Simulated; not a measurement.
# W2Rh6, PBE: a self-consistent calculation at fixed positions

Program: an electronic-structure code (development build), plane waves with its own PAW datasets. The cell matches entry 1523678 of the Crystallography Open Database, at 1.044 times its volume per atom.

## Input

Lengths are in Å, energies in eV and positions fractional. Keys for the starting density, mixing and convergence are left out.

```yaml
crystal:
  lattice:
    - [5.531247, 0.0, 0.0]
    - [-2.765624, 4.790204, 0.0]
    - [0.0, 0.0, 4.41242]
  atoms:
    - { symbol: W, position: [0.3333, 0.6667, 0.25] }
    - { symbol: W, position: [0.6666, 0.3333, 0.75] }
    - { symbol: Rh, position: [0.833, 0.666, 0.25] }
    - { symbol: Rh, position: [0.167, 0.833, 0.75] }
    - { symbol: Rh, position: [0.334, 0.167, 0.25] }
    - { symbol: Rh, position: [0.167, 0.334, 0.75] }
    - { symbol: Rh, position: [0.833, 0.167, 0.25] }
    - { symbol: Rh, position: [0.666, 0.833, 0.75] }
kpoints:
  mp_grid: { grid: [4, 4, 4], shift: [0.0, 0.0, 0.0] }
magnetization:
  spin_polarized: false
scf:
  occupations: { method: fermi_dirac }
  lower_state_search: "off"
hamiltonian:
  pseudopotentials: { kind: paw }
  xc: pbe
basis:
  ecutwfc: 420
```

## Result

- Free energy: -59189.3595 eV per cell, -7398.6699 eV per atom (its zero depends on the PAW datasets)
- Energy extrapolated to zero smearing: -59189.2643 eV per cell
- Valence electrons: 130
- k-points at the start of the run: 21
- Spin: not polarised

Electrons near each atom are the smooth valence density's integral over a sphere (radii in Å: W 1.40, Rh 1.40). The spheres may overlap, only waves up to 11 Å⁻¹ are summed, and the values aren't ionic charges.

| Atom | Electrons |
|---|---|
| W 1 | 12.39 |
| W 2 | 12.39 |
| Rh 3 | 16.46 |
| Rh 4 | 16.46 |
| Rh 5 | 16.46 |
| Rh 6 | 16.46 |
| Rh 7 | 16.46 |
| Rh 8 | 16.46 |

Long-wave Fourier components of the smooth valence density, as its integral over the cell times exp(-iG·r), in electrons:

| h k l | d, Å | Re | Im |
|---|---|---|---|
| 0 1 0 | 4.790 | 3.20 | 0.00 |
| 1 -1 0 | 4.790 | 3.20 | 0.00 |
| 1 0 0 | 4.790 | 3.20 | 0.00 |
| 0 1 1 | 3.245 | -6.13 | 0.00 |
| 0 1 -1 | 3.245 | 6.13 | 0.00 |
| 1 -1 1 | 3.245 | -6.13 | 0.00 |
| 1 -1 -1 | 3.245 | 6.13 | 0.00 |
| 1 0 1 | 3.245 | 6.13 | 0.00 |
| 1 0 -1 | 3.245 | -6.13 | 0.00 |
| 1 1 0 | 2.766 | -6.69 | 0.00 |
| 1 -2 0 | 2.766 | -6.69 | 0.00 |
| 2 -1 0 | 2.766 | -6.69 | 0.01 |
| 0 2 0 | 2.395 | -30.8 | 0.00 |
| 2 -2 0 | 2.395 | -30.8 | 0.00 |

This state isn't known to be the ground state.
